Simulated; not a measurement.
# MnTaBa2O6, r2SCAN: a self-consistent calculation at fixed positions

Program: an electronic-structure code (development build), plane waves with its own PAW datasets. The cell is a known structure type with other elements put in, at an estimated volume. It was generated, and needn't be a real material.

## Input

Lengths are in Å, energies in eV and positions fractional. Keys for the starting density, mixing and convergence are left out.

```yaml
crystal:
  lattice:
    - [0.0, 3.98382847, 3.98382847]
    - [3.98382847, 0.0, 3.98382847]
    - [3.98382847, 3.98382847, 0.0]
  atoms:
    - { symbol: Mn, position: [0.0, 0.0, 0.0], spin: 4.0 }
    - { symbol: Ta, position: [0.5, 0.5, 0.5] }
    - { symbol: Ba, position: [0.25, 0.25, 0.25] }
    - { symbol: Ba, position: [0.75, 0.75, 0.75] }
    - { symbol: O, position: [0.749759749, 0.250240251, 0.250240251] }
    - { symbol: O, position: [0.250240251, 0.749759749, 0.749759749] }
    - { symbol: O, position: [0.250240251, 0.749759749, 0.250240251] }
    - { symbol: O, position: [0.749759749, 0.250240251, 0.749759749] }
    - { symbol: O, position: [0.250240251, 0.250240251, 0.749759749] }
    - { symbol: O, position: [0.749759749, 0.749759749, 0.250240251] }
kpoints:
  mp_grid: { grid: [4, 4, 4], shift: [0.0, 0.0, 0.0] }
magnetization:
  spin_polarized: true
scf:
  occupations: { method: gaussian, width: 0.0535 }
hamiltonian:
  pseudopotentials: { kind: paw }
  xc: r2scan
basis:
  ecutwfc: 500
```

## Result

- Free energy: -29202.9212 eV per cell, -2920.2921 eV per atom (its zero depends on the PAW datasets)
- Energy extrapolated to zero smearing: -29202.9168 eV per cell
- Valence electrons: 84
- k-points at the start of the run: 8
- Spin: collinear
- Total spin moment of the cell: about 4.0 μB

Electrons near each atom are the smooth valence density's integral over a sphere (radii in Å: Mn 1.40, Ta 1.40, Ba 1.40, O 0.95). The spheres may overlap, only waves up to 11 Å⁻¹ are summed, and the values aren't ionic charges. The spin moments are the program's own, from other spheres that don't overlap.

| Atom | Electrons | Spin moment, μB |
|---|---|---|
| Mn 1 | 14.98 | 3.35 |
| Ta 2 | 11.93 | 0.04 |
| Ba 3 | 7.45 | 0.00 |
| Ba 4 | 7.45 | 0.00 |
| O 5 | 5.79 | 0.02 |
| O 6 | 5.79 | 0.02 |
| O 7 | 5.79 | 0.02 |
| O 8 | 5.79 | 0.02 |
| O 9 | 5.79 | 0.02 |
| O 10 | 5.79 | 0.02 |

Long-wave Fourier components of the smooth valence density, as its integral over the cell times exp(-iG·r), in electrons:

| h k l | d, Å | Re | Im |
|---|---|---|---|
| 0 0 1 | 4.600 | 3.13 | 0.00 |
| 0 1 0 | 4.600 | 3.13 | 0.00 |
| 1 0 0 | 4.600 | 3.13 | 0.00 |
| 1 1 1 | 4.600 | 3.13 | 0.00 |
| 0 1 1 | 3.984 | 20.0 | 0.00 |
| 1 0 1 | 3.984 | 20.0 | 0.00 |
| 1 1 0 | 3.984 | 20.0 | 0.00 |
| 0 1 -1 | 2.817 | 13.1 | 0.00 |
| 1 0 -1 | 2.817 | 13.1 | 0.00 |
| 1 1 2 | 2.817 | 13.1 | 0.00 |
| 1 2 1 | 2.817 | 13.1 | 0.00 |
| 1 -1 0 | 2.817 | 13.1 | 0.00 |
| 2 1 1 | 2.817 | 13.1 | 0.00 |
| 1 1 -1 | 2.402 | 4.03 | 0.00 |

This state isn't known to be the ground state.
